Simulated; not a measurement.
# Y2Se6Ag2Ba2, PBE: a self-consistent calculation at fixed positions

Program: an electronic-structure code (development build), plane waves with its own PAW datasets. The cell is disordered. It was generated, and needn't be a real material.

## Input

Lengths are in Å, energies in eV and positions fractional. Keys for the starting density, mixing and convergence are left out.

```yaml
crystal:
  lattice:
    - [7.189408, 0.410481, 0.187424]
    - [0.850612, 6.663292, 0.368265]
    - [-0.9007, 0.609644, 7.002614]
  atoms:
    - { symbol: "Y", position: [0.44941, 0.850416, 0.673935] }
    - { symbol: "Y", position: [0.91518, 0.31642, 0.235445] }
    - { symbol: Se, position: [0.391863, 0.125323, 0.013114] }
    - { symbol: Se, position: [0.306942, 0.411544, 0.224294] }
    - { symbol: Se, position: [0.448769, 0.298378, 0.577032] }
    - { symbol: Se, position: [0.588557, 0.57852, 0.384724] }
    - { symbol: Ag, position: [0.248899, 0.846221, 0.25809] }
    - { symbol: Ag, position: [0.829276, 0.218005, 0.684577] }
    - { symbol: Se, position: [0.930614, 0.908769, 0.479841] }
    - { symbol: Se, position: [0.542846, 0.481135, 0.983115] }
    - { symbol: Ba, position: [0.120203, 0.523562, 0.783358] }
    - { symbol: Ba, position: [0.810365, 0.864317, 0.052591] }
kpoints:
  mp_grid: { grid: [3, 3, 3], shift: [0.0, 0.0, 0.5] }
magnetization:
  spin_polarized: false
scf:
  occupations: { method: fermi_dirac, width: 0.1041 }
  lower_state_search: "off"
hamiltonian:
  pseudopotentials: { kind: paw }
  xc: pbe
basis:
  ecutwfc: 420
```

## Result

- Free energy: -67596.4016 eV per cell, -5633.0335 eV per atom (its zero depends on the PAW datasets)
- Energy extrapolated to zero smearing: -67596.2560 eV per cell
- Valence electrons: 176
- k-points at the start of the run: 14
- Spin: not polarised

Electrons near each atom are the smooth valence density's integral over a sphere (radii in Å: Y 1.40, Se 1.40, Ag 1.40, Ba 1.40). The spheres may overlap, only waves up to 11 Å⁻¹ are summed, and the values aren't ionic charges.

| Atom | Electrons |
|---|---|
| Y 1 | 8.74 |
| Y 2 | 8.76 |
| Se 3 | 14.98 |
| Se 4 | 15.10 |
| Se 5 | 15.03 |
| Se 6 | 15.03 |
| Ag 7 | 17.98 |
| Ag 8 | 18.00 |
| Se 9 | 14.96 |
| Se 10 | 15.02 |
| Ba 11 | 7.45 |
| Ba 12 | 7.43 |

Long-wave Fourier components of the smooth valence density, as its integral over the cell times exp(-iG·r), in electrons:

| h k l | d, Å | Re | Im |
|---|---|---|---|
| 1 0 0 | 7.028 | -27.8 | -8.20 |
| 0 0 1 | 6.980 | -9.17 | -16.2 |
| 0 1 0 | 6.543 | -9.13 | -15.8 |
| 1 1 0 | 5.347 | 31.8 | 7.83 |
| 1 0 -1 | 5.285 | 10.5 | -14.6 |
| 0 1 1 | 5.159 | 13.4 | 0.98 |
| 1 0 1 | 4.676 | -35.4 | -11.4 |
| 0 1 -1 | 4.464 | -25.1 | -13.6 |
| 1 -1 0 | 4.376 | 19.5 | -8.62 |
| 1 1 1 | 4.297 | -28.1 | -7.15 |
| 1 1 -1 | 4.194 | -13.1 | 2.30 |
| 1 -1 -1 | 4.033 | 2.50 | 11.3 |
| 2 0 0 | 3.514 | 9.60 | 37.9 |
| 0 0 2 | 3.490 | -1.48 | -13.8 |

This state isn't known to be the ground state.
